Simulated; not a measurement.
# ErP6SbBa2, r2SCAN +U: a self-consistent calculation at fixed positions

Program: an electronic-structure code (development build), plane waves with its own PAW datasets. The cell is a known structure type with other elements put in, at an estimated volume. It was generated, and needn't be a real material.

## Input

Lengths are in Å, energies in eV and positions fractional. Keys for the starting density, mixing and convergence are left out.

```yaml
crystal:
  lattice:
    - [0.0, 4.561922, 4.561922]
    - [4.561922, 0.0, 4.561922]
    - [4.561922, 4.561922, 0.0]
  atoms:
    - { symbol: Er, position: [0.5, 0.5, 0.5] }
    - { symbol: P, position: [0.765, 0.235, 0.235] }
    - { symbol: P, position: [0.235, 0.765, 0.235] }
    - { symbol: P, position: [0.235, 0.765, 0.765] }
    - { symbol: P, position: [0.765, 0.235, 0.765] }
    - { symbol: P, position: [0.235, 0.235, 0.765] }
    - { symbol: P, position: [0.765, 0.765, 0.235] }
    - { symbol: Sb, position: [0.0, 0.0, 0.0] }
    - { symbol: Ba, position: [0.25, 0.25, 0.25] }
    - { symbol: Ba, position: [0.75, 0.75, 0.75] }
kpoints:
  mp_grid: { grid: [4, 4, 4], shift: [0.0, 0.0, 0.0] }
magnetization:
  spin_polarized: false
scf:
  occupations: { method: gaussian, width: 0.0523 }
hamiltonian:
  pseudopotentials: { kind: paw }
  xc: r2scan
  hubbard:
    projectors: all-electron-ortho-atomic
    sites: [{ species: Er, l: f, u_eff: 4.84 }]
basis:
  ecutwfc: 500
```

## Result

- Free energy: -35070.9543 eV per cell, -3507.0954 eV per atom (its zero depends on the PAW datasets)
- Energy extrapolated to zero smearing: -35070.9492 eV per cell
- Valence electrons: 87
- k-points at the start of the run: 8
- Spin: not polarised

Electrons near each atom are the smooth valence density's integral over a sphere (radii in Å: Er 1.40, P 1.39, Sb 1.40, Ba 1.40). The spheres may overlap, only waves up to 11 Å⁻¹ are summed, and the values aren't ionic charges.

| Atom | Electrons |
|---|---|
| Er 1 | 20.85 |
| P 2 | 4.97 |
| P 3 | 4.97 |
| P 4 | 4.97 |
| P 5 | 4.97 |
| P 6 | 4.97 |
| P 7 | 4.97 |
| Sb 8 | 14.92 |
| Ba 9 | 7.47 |
| Ba 10 | 7.47 |

Eigenvalues of the Hubbard occupation matrices (for one spin):

- Er 1 4f: 0.00 0.93 0.93 0.93 0.99 0.99 0.99

Long-wave Fourier components of the smooth valence density, as its integral over the cell times exp(-iG·r), in electrons:

| h k l | d, Å | Re | Im |
|---|---|---|---|
| 0 0 1 | 5.268 | -4.60 | 0.00 |
| 0 1 0 | 5.268 | -4.60 | 0.00 |
| 1 0 0 | 5.268 | -4.60 | 0.00 |
| 1 1 1 | 5.268 | -4.60 | 0.00 |
| 0 1 1 | 4.562 | 24.1 | 0.00 |
| 1 0 1 | 4.562 | 24.1 | 0.00 |
| 1 1 0 | 4.562 | 24.1 | 0.00 |
| 0 1 -1 | 3.226 | 28.3 | 0.00 |
| 1 0 -1 | 3.226 | 28.3 | 0.00 |
| 1 1 2 | 3.226 | 28.3 | 0.00 |
| 1 2 1 | 3.226 | 28.3 | 0.00 |
| 1 -1 0 | 3.226 | 28.3 | 0.00 |
| 2 1 1 | 3.226 | 28.3 | 0.00 |
| 1 1 -1 | 2.751 | -5.70 | 0.00 |

This state isn't known to be the ground state.
